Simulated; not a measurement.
# Sm2Pd2Ge2, PBE: a self-consistent calculation at fixed positions

Program: an electronic-structure code (development build), plane waves with its own PAW datasets. The cell is a known structure type with other elements put in, then strained and with its atoms displaced. It was generated, and needn't be a real material.

## Input

Lengths are in Å, energies in eV and positions fractional. Keys for the starting density, mixing and convergence are left out.

```yaml
crystal:
  lattice:
    - [4.153678, 0.004008, 0.019951]
    - [-2.073368, 3.614473, 0.024231]
    - [0.036488, 0.072239, 7.586581]
  atoms:
    - { symbol: Sm, position: [0.993431, 0.999621, 0.02459] }
    - { symbol: Sm, position: [0.030605, 0.008522, 0.503846] }
    - { symbol: Pd, position: [0.341232, 0.678488, 0.249276] }
    - { symbol: Pd, position: [0.646859, 0.346651, 0.760333] }
    - { symbol: Ge, position: [0.364329, 0.644672, 0.774931] }
    - { symbol: Ge, position: [0.655642, 0.366667, 0.288803] }
kpoints:
  mp_grid: { grid: [5, 5, 3], shift: [0.5, 0.0, 0.0] }
magnetization:
  spin_polarized: false
scf:
  occupations: { method: fermi_dirac }
  lower_state_search: "off"
hamiltonian:
  pseudopotentials: { kind: paw }
  xc: pbe
basis:
  ecutwfc: 420
```

## Result

- Free energy: -39019.4816 eV per cell, -6503.2469 eV per atom (its zero depends on the PAW datasets)
- Energy extrapolated to zero smearing: -39018.7516 eV per cell
- Valence electrons: 96
- k-points at the start of the run: 38
- Spin: not polarised

Electrons near each atom are the smooth valence density's integral over a sphere (radii in Å: Sm 1.40, Pd 1.40, Ge 1.40). The spheres may overlap, only waves up to 11 Å⁻¹ are summed, and the values aren't ionic charges.

| Atom | Electrons |
|---|---|
| Sm 1 | 13.81 |
| Sm 2 | 13.82 |
| Pd 3 | 17.68 |
| Pd 4 | 17.74 |
| Ge 5 | 13.61 |
| Ge 6 | 13.50 |

Long-wave Fourier components of the smooth valence density, as its integral over the cell times exp(-iG·r), in electrons:

| h k l | d, Å | Re | Im |
|---|---|---|---|
| 0 0 1 | 7.585 | -0.13 | -1.66 |
| 0 0 2 | 3.793 | -26.5 | 6.45 |
| 0 1 0 | 3.616 | -6.71 | 1.01 |
| 1 0 0 | 3.604 | -8.05 | -1.27 |
| 1 -1 0 | 3.599 | 4.66 | -2.22 |
| 0 1 1 | 3.288 | 6.25 | 0.54 |
| 1 0 1 | 3.278 | -4.58 | -3.56 |
| 1 -1 -1 | 3.253 | -3.01 | 2.99 |
| 1 -1 1 | 3.250 | 3.00 | 6.81 |
| 0 1 -1 | 3.240 | -5.97 | 5.46 |
| 1 0 -1 | 3.233 | 4.27 | 2.57 |
| 0 1 2 | 2.642 | 37.8 | -10.0 |
| 1 0 2 | 2.636 | 33.9 | -8.34 |
| 1 -1 -2 | 2.612 | 23.7 | 4.01 |

This state isn't known to be the ground state.
